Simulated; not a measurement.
# Sb2Na2Ti2O, r2SCAN: a self-consistent calculation at fixed positions

Program: an electronic-structure code (development build), plane waves with its own PAW datasets. The cell is strained, with displaced atoms. It was generated, and needn't be a real material.

## Input

Lengths are in Å, energies in eV and positions fractional. Keys for the starting density, mixing and convergence are left out.

```yaml
crystal:
  lattice:
    - [0.023088, 4.270694, -0.013074]
    - [4.189312, 0.023088, 0.025556]
    - [2.05525, 2.172956, -8.668868]
  atoms:
    - { symbol: Sb, position: [0.123534, 0.104981, 0.752493] }
    - { symbol: Sb, position: [0.879204, 0.898657, 0.244902] }
    - { symbol: Na, position: [0.314185, 0.315209, 0.367619] }
    - { symbol: Na, position: [0.696683, 0.686661, 0.631106] }
    - { symbol: Ti, position: [0.514324, 0.016361, 0.990288], spin: 1.0 }
    - { symbol: Ti, position: [0.029884, 0.491812, 0.997376], spin: 1.0 }
    - { symbol: O, position: [0.499674, 0.494215, 0.99773] }
kpoints:
  mp_grid: { grid: [4, 5, 2], shift: [0.5, 0.0, 0.0] }
magnetization:
  spin_polarized: true
scf:
  occupations: { method: gaussian, width: 0.059 }
hamiltonian:
  pseudopotentials: { kind: paw }
  xc: r2scan
basis:
  ecutwfc: 500
```

## Result

- Free energy: -21558.6173 eV per cell, -3079.8025 eV per atom (its zero depends on the PAW datasets)
- Energy extrapolated to zero smearing: -21558.6149 eV per cell
- Valence electrons: 78
- k-points at the start of the run: 20
- Spin: collinear
- Total spin moment of the cell: about 1.5 μB

Electrons near each atom are the smooth valence density's integral over a sphere (radii in Å: Sb 1.40, Na 1.40, Ti 1.40, O 0.95). The spheres may overlap, only waves up to 11 Å⁻¹ are summed, and the values aren't ionic charges. The spin moments are the program's own, from other spheres that don't overlap.

| Atom | Electrons | Spin moment, μB |
|---|---|---|
| Sb 1 | 13.24 | -0.04 |
| Sb 2 | 13.20 | -0.05 |
| Na 3 | 8.24 | 0.00 |
| Na 4 | 8.24 | 0.00 |
| Ti 5 | 10.87 | 0.49 |
| Ti 6 | 10.86 | 0.52 |
| O 7 | 5.73 | -0.02 |

Long-wave Fourier components of the smooth valence density, as its integral over the cell times exp(-iG·r), in electrons:

| h k l | d, Å | Re | Im |
|---|---|---|---|
| 0 0 1 | 8.675 | 17.2 | 0.90 |
| 0 0 2 | 4.337 | -0.85 | 1.18 |
| 1 0 1 | 4.153 | 4.10 | -1.17 |
| 1 0 0 | 4.141 | 5.48 | -0.86 |
| 0 1 0 | 4.083 | 6.76 | -1.75 |
| 0 1 1 | 4.061 | 2.62 | -1.28 |
| 1 0 2 | 3.446 | -5.06 | -2.12 |
| 1 0 -1 | 3.425 | -5.22 | -0.67 |
| 0 1 -1 | 3.412 | -3.24 | -1.63 |
| 0 1 2 | 3.373 | -6.51 | -0.89 |
| 1 1 1 | 3.007 | 21.1 | 1.38 |
| 1 -1 0 | 2.974 | 21.1 | 1.15 |
| 0 0 3 | 2.892 | 27.5 | 1.92 |
| 1 1 0 | 2.845 | -16.0 | 2.77 |

This state isn't known to be the ground state.
